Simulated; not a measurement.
# Y6Ga6, PBE: a self-consistent calculation at fixed positions

Program: an electronic-structure code (development build), plane waves with its own PAW datasets. The cell is a known structure type with other elements put in, then strained and with its atoms displaced. It was generated, and needn't be a real material.

## Input

Lengths are in Å, energies in eV and positions fractional. Keys for the starting density, mixing and convergence are left out.

```yaml
crystal:
  lattice:
    - [6.165612, 6.113434, -0.041412]
    - [6.153756, -6.101513, -0.020875]
    - [0.021047, 0.006978, -4.14845]
  atoms:
    - { symbol: "Y", position: [0.704364, 0.002065, 0.749079] }
    - { symbol: "Y", position: [0.285258, 0.006947, 0.253828] }
    - { symbol: "Y", position: [0.976729, 0.65479, 0.224132] }
    - { symbol: "Y", position: [0.017583, 0.270497, 0.748802] }
    - { symbol: "Y", position: [0.326362, 0.643342, 0.696868] }
    - { symbol: "Y", position: [0.665308, 0.308453, 0.253052] }
    - { symbol: Ga, position: [0.412369, 0.286995, 0.667426] }
    - { symbol: Ga, position: [0.609324, 0.710957, 0.243658] }
    - { symbol: Ga, position: [0.302129, 0.417783, 0.310202] }
    - { symbol: Ga, position: [0.710642, 0.590207, 0.719061] }
    - { symbol: Ga, position: [0.08729, 0.964404, 0.796205] }
    - { symbol: Ga, position: [0.960403, 0.031915, 0.191702] }
kpoints:
  mp_grid: { grid: [2, 2, 4], shift: [0.0, 0.0, 0.5] }
magnetization:
  spin_polarized: false
scf:
  occupations: { method: fermi_dirac }
  lower_state_search: "off"
hamiltonian:
  pseudopotentials: { kind: paw }
  xc: pbe
basis:
  ecutwfc: 420
```

## Result

- Free energy: -45792.4009 eV per cell, -3816.0334 eV per atom (its zero depends on the PAW datasets)
- Energy extrapolated to zero smearing: -45792.2018 eV per cell
- Valence electrons: 144
- k-points at the start of the run: 8
- Spin: not polarised

Electrons near each atom are the smooth valence density's integral over a sphere (radii in Å: Y 1.40, Ga 1.40). The spheres may overlap, only waves up to 11 Å⁻¹ are summed, and the values aren't ionic charges.

| Atom | Electrons |
|---|---|
| Y 1 | 8.76 |
| Y 2 | 8.89 |
| Y 3 | 8.74 |
| Y 4 | 8.84 |
| Y 5 | 8.88 |
| Y 6 | 8.82 |
| Ga 7 | 12.28 |
| Ga 8 | 12.02 |
| Ga 9 | 12.36 |
| Ga 10 | 12.06 |
| Ga 11 | 12.59 |
| Ga 12 | 12.53 |

Long-wave Fourier components of the smooth valence density, as its integral over the cell times exp(-iG·r), in electrons:

| h k l | d, Å | Re | Im |
|---|---|---|---|
| 1 0 0 | 8.682 | 0.48 | -1.81 |
| 0 1 0 | 8.665 | 0.36 | -2.92 |
| 1 1 0 | 6.159 | 13.0 | -1.26 |
| 1 -1 0 | 6.107 | 36.8 | -2.89 |
| 2 0 0 | 4.341 | -3.19 | -4.69 |
| 0 2 0 | 4.333 | 8.29 | -8.39 |
| 0 0 1 | 4.148 | -5.57 | -0.85 |
| 2 1 0 | 3.894 | 28.7 | -13.3 |
| 1 2 0 | 3.890 | 37.5 | -11.5 |
| 2 -1 0 | 3.868 | -0.59 | -3.12 |
| 1 -2 0 | 3.864 | 3.06 | -2.56 |
| 1 0 1 | 3.757 | 13.8 | 6.30 |
| 0 1 1 | 3.749 | 18.2 | 7.08 |
| 0 1 -1 | 3.735 | 7.94 | 3.77 |

This state isn't known to be the ground state.
